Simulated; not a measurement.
# Cu2Zr4S8, a composed functional: a self-consistent calculation at fixed positions

Program: an electronic-structure code (development build), plane waves with its own PAW datasets. The cell is a slab in vacuum. It was generated, and needn't be a real material.

## Input

Lengths are in Å, energies in eV and positions fractional. Keys for the starting density, mixing and convergence are left out.

```yaml
crystal:
  lattice:
    - [7.348561, 0.0, 0.0]
    - [3.984255, -6.245919, 0.0]
    - [0.0, 0.0, 21.48231714]
  atoms:
    - { symbol: Cu, position: [0.261321, 0.308682, 0.50028802] }
    - { symbol: Cu, position: [0.954155, 0.954116, 0.43016617] }
    - { symbol: Zr, position: [0.750275, 0.7948, 0.60432574] }
    - { symbol: Zr, position: [0.27577, 0.780936, 0.60225906] }
    - { symbol: Zr, position: [0.76796, 0.279387, 0.59456037] }
    - { symbol: Zr, position: [0.611838, 0.618883, 0.4675343] }
    - { symbol: S, position: [0.450425, 0.451635, 0.53548443] }
    - { symbol: S, position: [0.307759, 0.791068, 0.39906632] }
    - { symbol: S, position: [0.445368, 0.933293, 0.54055111] }
    - { symbol: S, position: [0.945329, 0.952124, 0.54427634] }
    - { symbol: S, position: [0.899016, 0.491939, 0.53937225] }
    - { symbol: S, position: [0.761269, 0.786262, 0.39817716] }
    - { symbol: S, position: [0.292086, 0.291357, 0.39567426] }
    - { symbol: S, position: [0.763143, 0.323667, 0.40022443] }
kpoints:
  mp_grid: { grid: [3, 3, 1], shift: [0.5, 0.0, 0.0] }
magnetization:
  spin_polarized: false
scf:
  occupations: { method: fermi_dirac }
  lower_state_search: "off"
hamiltonian:
  pseudopotentials: { kind: paw }
  xc: { exchange: { rpw86: 0.57, slater: 0.43 }, correlation: lyp }
efield:
  axis: 3
  dipole_correction: true
  amplitude: -0.094
basis:
  ecutwfc: 420
```

## Result

- Free energy: -36878.0940 eV per cell, -2634.1496 eV per atom (its zero depends on the PAW datasets)
- Energy extrapolated to zero smearing: -36877.8080 eV per cell
- Valence electrons: 134
- k-points at the start of the run: 5
- Spin: not polarised

Electrons near each atom are the smooth valence density's integral over a sphere (radii in Å: Cu 1.40, Zr 1.40, S 1.32). The spheres may overlap, only waves up to 11 Å⁻¹ are summed, and the values aren't ionic charges.

| Atom | Electrons |
|---|---|
| Cu 1 | 18.57 |
| Cu 2 | 18.42 |
| Zr 3 | 10.16 |
| Zr 4 | 10.10 |
| Zr 5 | 10.22 |
| Zr 6 | 10.43 |
| S 7 | 5.60 |
| S 8 | 5.19 |
| S 9 | 5.59 |
| S 10 | 5.61 |
| S 11 | 5.65 |
| S 12 | 5.07 |
| S 13 | 4.90 |
| S 14 | 5.20 |

Long-wave Fourier components of the smooth valence density, as its integral over the cell times exp(-iG·r), in electrons:

| h k l | d, Å | Re | Im |
|---|---|---|---|
| 0 0 1 | 21.482 | -118 | 2.10 |
| 0 0 2 | 10.741 | 76.9 | -2.33 |
| 0 0 3 | 7.161 | -29.4 | 0.56 |
| 1 1 0 | 6.470 | 9.19 | 1.36 |
| 0 1 0 | 6.246 | 4.60 | 6.83 |
| 1 0 0 | 6.195 | 4.60 | 5.58 |
| 1 1 1 | 6.195 | -2.84 | -2.45 |
| 1 1 -1 | 6.195 | -9.79 | -0.95 |
| 0 1 1 | 5.998 | -5.61 | -6.83 |
| 0 1 -1 | 5.998 | 0.16 | -0.56 |
| 1 0 1 | 5.953 | -6.24 | -7.53 |
| 1 0 -1 | 5.953 | -1.38 | 1.69 |
| 1 1 2 | 5.542 | -7.09 | 4.98 |
| 1 1 -2 | 5.542 | 4.42 | -0.15 |

This state isn't known to be the ground state.
